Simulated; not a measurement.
# NiLa2S4, PBE: a self-consistent calculation at fixed positions

Program: an electronic-structure code (development build), plane waves with its own PAW datasets. The cell is a known structure type with other elements put in, then strained and with its atoms displaced. It was generated, and needn't be a real material.

## Input

Lengths are in Å, energies in eV and positions fractional. Keys for the starting density, mixing and convergence are left out.

```yaml
crystal:
  lattice:
    - [-0.002907, 3.821276, 0.010649]
    - [6.653575, -0.005049, 0.01176]
    - [-3.224935, 1.895735, -6.211459]
  atoms:
    - { symbol: Ni, position: [0.489059, 0.497014, 0.996526] }
    - { symbol: La, position: [0.239316, 0.785605, 0.537441] }
    - { symbol: La, position: [0.727595, 0.237818, 0.494463] }
    - { symbol: S, position: [0.849556, 0.470148, 0.26158] }
    - { symbol: S, position: [0.116859, 0.503951, 0.74052] }
    - { symbol: S, position: [0.331245, 0.973955, 0.259321] }
    - { symbol: S, position: [0.638971, 0.057361, 0.779155] }
kpoints:
  mp_grid: { grid: [5, 3, 3], shift: [0.5, 0.5, 0.5] }
magnetization:
  spin_polarized: false
scf:
  occupations: { method: cold, width: 0.0728 }
  lower_state_search: "off"
hamiltonian:
  pseudopotentials: { kind: paw }
  xc: pbe
basis:
  ecutwfc: 420
```

## Result

- Free energy: -21955.0199 eV per cell, -3136.4314 eV per atom (its zero depends on the PAW datasets)
- Energy extrapolated to zero smearing: -21955.0189 eV per cell
- Valence electrons: 64
- k-points at the start of the run: 23
- Spin: not polarised

Electrons near each atom are the smooth valence density's integral over a sphere (radii in Å: Ni 1.38, La 1.40, S 1.32). The spheres may overlap, only waves up to 11 Å⁻¹ are summed, and the values aren't ionic charges.

| Atom | Electrons |
|---|---|
| Ni 1 | 17.05 |
| La 2 | 8.40 |
| La 3 | 8.55 |
| S 4 | 5.34 |
| S 5 | 5.45 |
| S 6 | 5.45 |
| S 7 | 5.46 |

Long-wave Fourier components of the smooth valence density, as its integral over the cell times exp(-iG·r), in electrons:

| h k l | d, Å | Re | Im |
|---|---|---|---|
| 0 0 1 | 6.211 | 0.11 | 1.92 |
| 0 1 0 | 5.901 | -14.2 | -2.28 |
| 0 1 -1 | 5.829 | -17.0 | 0.18 |
| 1 0 0 | 3.658 | -14.3 | -0.90 |
| 1 0 1 | 3.647 | -13.9 | -0.70 |
| 0 1 1 | 3.539 | -15.4 | -0.52 |
| 0 1 -2 | 3.492 | -15.6 | -0.12 |
| 0 2 -1 | 3.326 | 19.1 | -0.31 |
| 1 -1 1 | 3.316 | 15.3 | 1.37 |
| 1 1 0 | 3.312 | 17.7 | 0.85 |
| 0 0 2 | 3.106 | 10.8 | 0.38 |
| 0 2 0 | 2.951 | 15.3 | 1.55 |
| 1 -1 0 | 2.940 | -1.76 | -1.54 |
| 1 1 1 | 2.925 | -2.75 | 1.91 |

This state isn't known to be the ground state.
